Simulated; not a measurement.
# WBrBa2O6, a composed functional: a self-consistent calculation at fixed positions

Program: an electronic-structure code (development build), plane waves with its own PAW datasets. The cell is a known structure type with other elements put in, at an estimated volume. It was generated, and needn't be a real material.

## Input

Lengths are in Å, energies in eV and positions fractional. Keys for the starting density, mixing and convergence are left out.

```yaml
crystal:
  lattice:
    - [0.0, 4.238668, 4.238668]
    - [4.238668, 0.0, 4.238668]
    - [4.238668, 4.238668, 0.0]
  atoms:
    - { symbol: W, position: [0.0, 0.0, 0.0] }
    - { symbol: Br, position: [0.5, 0.5, 0.5] }
    - { symbol: Ba, position: [0.25, 0.25, 0.25] }
    - { symbol: Ba, position: [0.75, 0.75, 0.75] }
    - { symbol: O, position: [0.77, 0.23, 0.23] }
    - { symbol: O, position: [0.23, 0.77, 0.23] }
    - { symbol: O, position: [0.23, 0.77, 0.77] }
    - { symbol: O, position: [0.77, 0.23, 0.77] }
    - { symbol: O, position: [0.23, 0.23, 0.77] }
    - { symbol: O, position: [0.77, 0.77, 0.23] }
kpoints:
  mp_grid: { grid: [4, 4, 4], shift: [0.0, 0.0, 0.0] }
magnetization:
  spin_polarized: false
scf:
  occupations: { method: cold, width: 0.2576 }
  lower_state_search: "off"
hamiltonian:
  pseudopotentials: { kind: paw }
  xc: { exchange: r2scan, correlation: pbe }
basis:
  ecutwfc: 500
```

## Result

- Free energy: -28530.0334 eV per cell, -2853.0033 eV per atom (its zero depends on the PAW datasets)
- Energy extrapolated to zero smearing: -28530.0061 eV per cell
- Valence electrons: 77
- k-points at the start of the run: 8
- Spin: not polarised

Electrons near each atom are the smooth valence density's integral over a sphere (radii in Å: W 1.40, Br 1.40, Ba 1.40, O 0.95). The spheres may overlap, only waves up to 11 Å⁻¹ are summed, and the values aren't ionic charges.

| Atom | Electrons |
|---|---|
| W 1 | 13.22 |
| Br 2 | 5.99 |
| Ba 3 | 7.31 |
| Ba 4 | 7.31 |
| O 5 | 5.70 |
| O 6 | 5.70 |
| O 7 | 5.70 |
| O 8 | 5.70 |
| O 9 | 5.70 |
| O 10 | 5.70 |

Long-wave Fourier components of the smooth valence density, as its integral over the cell times exp(-iG·r), in electrons:

| h k l | d, Å | Re | Im |
|---|---|---|---|
| 0 0 1 | 4.894 | 9.66 | 0.00 |
| 0 1 0 | 4.894 | 9.66 | 0.00 |
| 1 0 0 | 4.894 | 9.66 | 0.00 |
| 1 1 1 | 4.894 | 9.66 | 0.00 |
| 0 1 1 | 4.239 | 13.8 | 0.00 |
| 1 0 1 | 4.239 | 13.8 | 0.00 |
| 1 1 0 | 4.239 | 13.8 | 0.00 |
| 0 1 -1 | 2.997 | 8.10 | 0.00 |
| 1 0 -1 | 2.997 | 8.10 | 0.00 |
| 1 1 2 | 2.997 | 8.10 | 0.00 |
| 1 2 1 | 2.997 | 8.10 | 0.00 |
| 1 -1 0 | 2.997 | 8.10 | 0.00 |
| 2 1 1 | 2.997 | 8.10 | 0.00 |
| 0 1 2 | 2.556 | 2.92 | 0.00 |

This state isn't known to be the ground state.
